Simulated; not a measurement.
# Zr4O4S4, PBE: a self-consistent calculation at fixed positions

Program: an electronic-structure code (development build), plane waves with its own PAW datasets. The cell is a slab in vacuum. It was generated, and needn't be a real material.

## Input

Lengths are in Å, energies in eV and positions fractional. Keys for the starting density, mixing and convergence are left out.

```yaml
crystal:
  lattice:
    - [5.562583, 0.0, 0.0]
    - [0.029511, -7.910518, 0.0]
    - [0.0, 0.0, 16.930484]
  atoms:
    - { symbol: Zr, position: [0.295059, 0.849926, 0.183675] }
    - { symbol: Zr, position: [0.751698, 0.080573, 0.055965] }
    - { symbol: Zr, position: [0.178669, 0.420283, 0.177508] }
    - { symbol: Zr, position: [0.774899, 0.633678, 0.022274] }
    - { symbol: O, position: [0.94148, 0.891575, 0.020981] }
    - { symbol: O, position: [0.049922, 0.46768, 0.056282] }
    - { symbol: O, position: [0.569138, 0.053682, 0.166256] }
    - { symbol: O, position: [0.441069, 0.637222, 0.207082] }
    - { symbol: S, position: [0.55312, 0.376062, 0.094542] }
    - { symbol: S, position: [0.448956, 0.824826, 0.053019] }
    - { symbol: S, position: [0.92537, 0.688681, 0.178593] }
    - { symbol: S, position: [0.074953, 0.124754, 0.144921] }
kpoints:
  mp_grid: { grid: [3, 3, 1], shift: [0.0, 0.5, 0.0] }
magnetization:
  spin_polarized: false
scf:
  occupations: { method: fermi_dirac }
  lower_state_search: "off"
hamiltonian:
  pseudopotentials: { kind: paw }
  xc: pbe
basis:
  ecutwfc: 420
```

## Result

- Free energy: -22621.4169 eV per cell, -1885.1181 eV per atom (its zero depends on the PAW datasets)
- Energy extrapolated to zero smearing: -22621.4123 eV per cell
- Valence electrons: 96
- k-points at the start of the run: 5
- Spin: not polarised

Electrons near each atom are the smooth valence density's integral over a sphere (radii in Å: Zr 1.40, O 0.95, S 1.32). The spheres may overlap, only waves up to 11 Å⁻¹ are summed, and the values aren't ionic charges.

| Atom | Electrons |
|---|---|
| Zr 1 | 10.39 |
| Zr 2 | 10.32 |
| Zr 3 | 9.94 |
| Zr 4 | 9.97 |
| O 5 | 5.67 |
| O 6 | 5.57 |
| O 7 | 5.56 |
| O 8 | 5.65 |
| S 9 | 5.36 |
| S 10 | 5.54 |
| S 11 | 5.41 |
| S 12 | 5.55 |

Long-wave Fourier components of the smooth valence density, as the integral over the cell of the density times exp(-iG·r), in electrons:

| h k l | d, Å | Re | Im |
|---|---|---|---|
| 0 0 1 | 16.930 | 65.0 | -55.8 |
| 0 0 2 | 8.465 | 8.49 | -58.1 |
| 0 1 0 | 7.910 | 0.18 | 13.5 |
| 0 1 1 | 7.167 | 7.84 | 8.89 |
| 0 1 -1 | 7.167 | -4.53 | 7.13 |
| 0 1 2 | 5.780 | 4.29 | -0.57 |
| 0 1 -2 | 5.780 | 1.29 | 2.30 |
| 0 0 3 | 5.644 | -14.4 | -20.5 |
| 1 0 0 | 5.562 | 2.57 | 1.80 |
| 1 0 1 | 5.285 | -5.22 | 12.7 |
| 1 0 -1 | 5.285 | 14.9 | 7.94 |
| 1 0 2 | 4.649 | 4.50 | 24.1 |
| 1 0 -2 | 4.649 | 11.7 | 23.6 |
| 0 1 3 | 4.594 | -6.62 | 0.87 |

This state isn't known to be the ground state.
